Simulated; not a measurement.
# Cl4Si2Ba, PBE: a self-consistent calculation at fixed positions

Program: an electronic-structure code (development build), plane waves with its own PAW datasets. The cell is a crystal's, with a point defect. It was generated, and needn't be a real material.

## Input

Lengths are in Å, energies in eV and positions fractional. Keys for the starting density, mixing and convergence are left out.

```yaml
crystal:
  lattice:
    - [5.299287, 0.056436, 0.001488]
    - [0.080368, 7.622126, 0.061665]
    - [0.001962, 0.057097, 6.965522]
  atoms:
    - { symbol: Cl, position: [0.017638, 0.258368, 0.602894] }
    - { symbol: Cl, position: [0.992329, 0.752543, 0.586466] }
    - { symbol: Cl, position: [0.512442, 0.236599, 0.406306] }
    - { symbol: Cl, position: [0.486588, 0.761109, 0.408657] }
    - { symbol: Si, position: [0.989229, 0.496402, 0.306795] }
    - { symbol: Si, position: [0.497062, 0.008128, 0.697935] }
    - { symbol: Ba, position: [0.50206, 0.491382, 0.89518] }
kpoints:
  mp_grid: { grid: [4, 3, 3], shift: [0.0, 0.0, 0.5] }
magnetization:
  spin_polarized: false
scf:
  occupations: { method: fermi_dirac, width: 0.029 }
  lower_state_search: "off"
hamiltonian:
  pseudopotentials: { kind: paw }
  xc: pbe
basis:
  ecutwfc: 420
```

## Result

- Free energy: -11539.7171 eV per cell, -1648.5310 eV per atom (its zero depends on the PAW datasets)
- Energy extrapolated to zero smearing: -11539.7058 eV per cell
- Valence electrons: 46
- k-points at the start of the run: 19
- Spin: not polarised

Electrons near each atom are the smooth valence density's integral over a sphere (radii in Å: Cl 1.28, Si 1.40, Ba 1.40). The spheres may overlap, only waves up to 11 Å⁻¹ are summed, and the values aren't ionic charges.

| Atom | Electrons |
|---|---|
| Cl 1 | 6.10 |
| Cl 2 | 6.09 |
| Cl 3 | 6.11 |
| Cl 4 | 6.09 |
| Si 5 | 2.53 |
| Si 6 | 2.51 |
| Ba 7 | 7.24 |

Long-wave Fourier components of the smooth valence density, as its integral over the cell times exp(-iG·r), in electrons:

| h k l | d, Å | Re | Im |
|---|---|---|---|
| 0 1 0 | 7.620 | -7.14 | -0.62 |
| 0 0 1 | 6.965 | -16.9 | 4.68 |
| 1 0 0 | 5.298 | -6.53 | -0.18 |
| 0 1 1 | 5.183 | -4.77 | -0.64 |
| 0 1 -1 | 5.100 | -6.11 | -0.62 |
| 1 1 0 | 4.394 | 0.67 | 0.20 |
| 1 -1 0 | 4.308 | 0.62 | -0.58 |
| 1 0 1 | 4.218 | -3.84 | 4.60 |
| 1 0 -1 | 4.216 | -4.44 | -4.04 |
| 0 2 0 | 3.810 | -10.2 | 0.94 |
| 1 1 1 | 3.732 | 5.37 | 2.17 |
| 1 1 -1 | 3.700 | 5.17 | -2.31 |
| 1 -1 -1 | 3.678 | 5.42 | -3.80 |
| 1 -1 1 | 3.649 | 5.02 | 3.80 |

This state isn't known to be the ground state.
